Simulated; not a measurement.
# Li2InSiRh4, revPBE: a self-consistent calculation at fixed positions

Program: an electronic-structure code (development build), plane waves with its own PAW datasets. The cell is a known structure type with other elements put in, at an estimated volume. It was generated, and needn't be a real material.

## Input

Lengths are in Å, energies in eV and positions fractional. Keys for the starting density, mixing and convergence are left out.

```yaml
crystal:
  lattice:
    - [-2.91973443, 2.91973443, 3.49425546]
    - [2.91973443, -2.91973443, 3.49425546]
    - [2.91973443, 2.91973443, -3.49425546]
  atoms:
    - { symbol: Li, position: [0.75, 0.25, 0.5] }
    - { symbol: Li, position: [0.25, 0.75, 0.5] }
    - { symbol: In, position: [0.5, 0.5, 0.0] }
    - { symbol: Si, position: [0.0, 0.0, 0.0] }
    - { symbol: Rh, position: [0.34781, 0.34781, 0.38182] }
    - { symbol: Rh, position: [0.65219, 0.03401, 0.0] }
    - { symbol: Rh, position: [0.96599, 0.96599, 0.61818] }
    - { symbol: Rh, position: [0.03401, 0.65219, 0.0] }
kpoints:
  mp_grid: { grid: [4, 4, 4], shift: [0.0, 0.0, 0.0] }
magnetization:
  spin_polarized: false
scf:
  occupations: { method: fermi_dirac }
  lower_state_search: "off"
hamiltonian:
  pseudopotentials: { kind: paw }
  xc: revpbe
basis:
  ecutwfc: 420
```

## Result

- Free energy: -32279.7320 eV per cell, -4034.9665 eV per atom (its zero depends on the PAW datasets)
- Energy extrapolated to zero smearing: -32279.6953 eV per cell
- Valence electrons: 91
- k-points at the start of the run: 13
- Spin: not polarised

Electrons near each atom are the smooth valence density's integral over a sphere (radii in Å: Li 1.40, In 1.40, Si 1.40, Rh 1.40). The spheres may overlap, only waves up to 11 Å⁻¹ are summed, and the values aren't ionic charges.

| Atom | Electrons |
|---|---|
| Li 1 | 3.90 |
| Li 2 | 3.90 |
| In 3 | 11.55 |
| Si 4 | 7.69 |
| Rh 5 | 16.59 |
| Rh 6 | 16.59 |
| Rh 7 | 16.59 |
| Rh 8 | 16.59 |

Long-wave Fourier components of the smooth valence density, as its integral over the cell times exp(-iG·r), in electrons:

| h k l | d, Å | Re | Im |
|---|---|---|---|
| 0 1 0 | 4.481 | 3.51 | 0.00 |
| 0 1 -1 | 4.481 | 3.51 | 0.00 |
| 1 0 0 | 4.481 | 3.51 | 0.00 |
| 1 0 -1 | 4.481 | 3.51 | 0.00 |
| 0 0 1 | 4.129 | 14.1 | 0.00 |
| 1 -1 0 | 4.129 | 14.1 | 0.00 |
| 1 1 -1 | 3.494 | -12.7 | 0.00 |
| 1 -1 1 | 2.920 | -18.7 | 0.00 |
| 1 -1 -1 | 2.920 | -18.7 | 0.00 |
| 0 2 -1 | 2.667 | 9.05 | -30.9 |
| 1 1 0 | 2.667 | 9.05 | 30.9 |
| 1 1 -2 | 2.667 | 9.05 | 30.9 |
| 2 0 -1 | 2.667 | 9.05 | -30.9 |
| 0 1 1 | 2.446 | -10.8 | 18.6 |

This state isn't known to be the ground state.
